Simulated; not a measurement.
# Sn2Er2Pd4, PBE +U: a self-consistent calculation at fixed positions

Program: an electronic-structure code (development build), plane waves with its own PAW datasets. The cell matches entry 1524842 of the Crystallography Open Database, at 1.040 times its volume per atom.

## Input

Lengths are in Å, energies in eV and positions fractional. Keys for the starting density, mixing and convergence are left out.

```yaml
crystal:
  lattice:
    - [0.0, 3.38967845, 3.38967845]
    - [3.38967845, 0.0, 3.38967845]
    - [6.77935689, 6.77935689, 0.0]
  atoms:
    - { symbol: Sn, position: [0.5, 0.5, 0.25] }
    - { symbol: Sn, position: [0.5, 0.5, 0.75] }
    - { symbol: Er, position: [0.0, 0.0, 0.0] }
    - { symbol: Er, position: [0.0, 0.0, 0.5] }
    - { symbol: Pd, position: [0.25, 0.25, 0.125] }
    - { symbol: Pd, position: [0.25, 0.25, 0.625] }
    - { symbol: Pd, position: [0.75, 0.75, 0.375] }
    - { symbol: Pd, position: [0.75, 0.75, 0.875] }
kpoints:
  mp_grid: { grid: [5, 5, 3], shift: [0.0, 0.0, 0.5] }
magnetization:
  spin_polarized: true
scf:
  occupations: { method: gaussian, width: 0.1138 }
hamiltonian:
  pseudopotentials: { kind: paw }
  xc: pbe
  hubbard:
    projectors: all-electron-ortho-atomic
    sites:
      - { species: Er, l: f, u_eff: 6.34 }
      - { species: Pd, l: d, u_eff: 2.01 }
basis:
  ecutwfc: 420
```

## Result

- Free energy: -64117.2623 eV per cell, -8014.6578 eV per atom (its zero depends on the PAW datasets)
- Energy extrapolated to zero smearing: -64117.2467 eV per cell
- Valence electrons: 144
- k-points at the start of the run: 38 (the crystal's symmetry wasn't imposed)
- Spin: collinear
- Total spin moment of the cell: about 6.2 μB

Electrons near each atom are the smooth valence density's integral over a sphere (radii in Å: Sn 1.40, Er 1.40, Pd 1.40). The spheres may overlap, only waves up to 11 Å⁻¹ are summed, and the values aren't ionic charges. The spin moments are the program's own, from other spheres that don't overlap.

| Atom | Electrons | Spin moment, μB |
|---|---|---|
| Sn 1 | 12.28 | 0.00 |
| Sn 2 | 12.28 | 0.00 |
| Er 3 | 19.86 | 3.03 |
| Er 4 | 19.86 | 3.03 |
| Pd 5 | 17.34 | 0.01 |
| Pd 6 | 17.34 | 0.01 |
| Pd 7 | 17.34 | 0.01 |
| Pd 8 | 17.34 | 0.01 |

Long-wave Fourier components of the smooth valence density, as its integral over the cell times exp(-iG·r), in electrons:

| h k l | d, Å | Re | Im |
|---|---|---|---|
| 0 1 0 | 3.914 | 13.4 | 0.00 |
| 1 0 0 | 3.914 | 13.4 | 0.00 |
| 1 1 2 | 3.914 | 13.4 | 0.00 |
| 0 0 2 | 3.914 | 13.4 | 0.00 |
| 1 1 0 | 3.390 | -2.31 | 0.00 |
| 0 1 2 | 3.390 | -2.31 | 0.00 |
| 1 0 2 | 3.390 | -2.31 | 0.00 |
| 1 2 2 | 2.397 | 74.8 | 0.00 |
| 1 -1 0 | 2.397 | 74.7 | 0.00 |
| 2 1 2 | 2.397 | 74.8 | 0.00 |
| 0 1 -2 | 2.397 | 74.8 | 0.00 |
| 1 0 -2 | 2.397 | 74.8 | 0.00 |
| 1 1 4 | 2.397 | 74.7 | 0.00 |
| 2 2 2 | 2.044 | 9.94 | 0.00 |

This state isn't known to be the ground state. An open f shell has many self-consistent states, and a run often ends in a higher one.
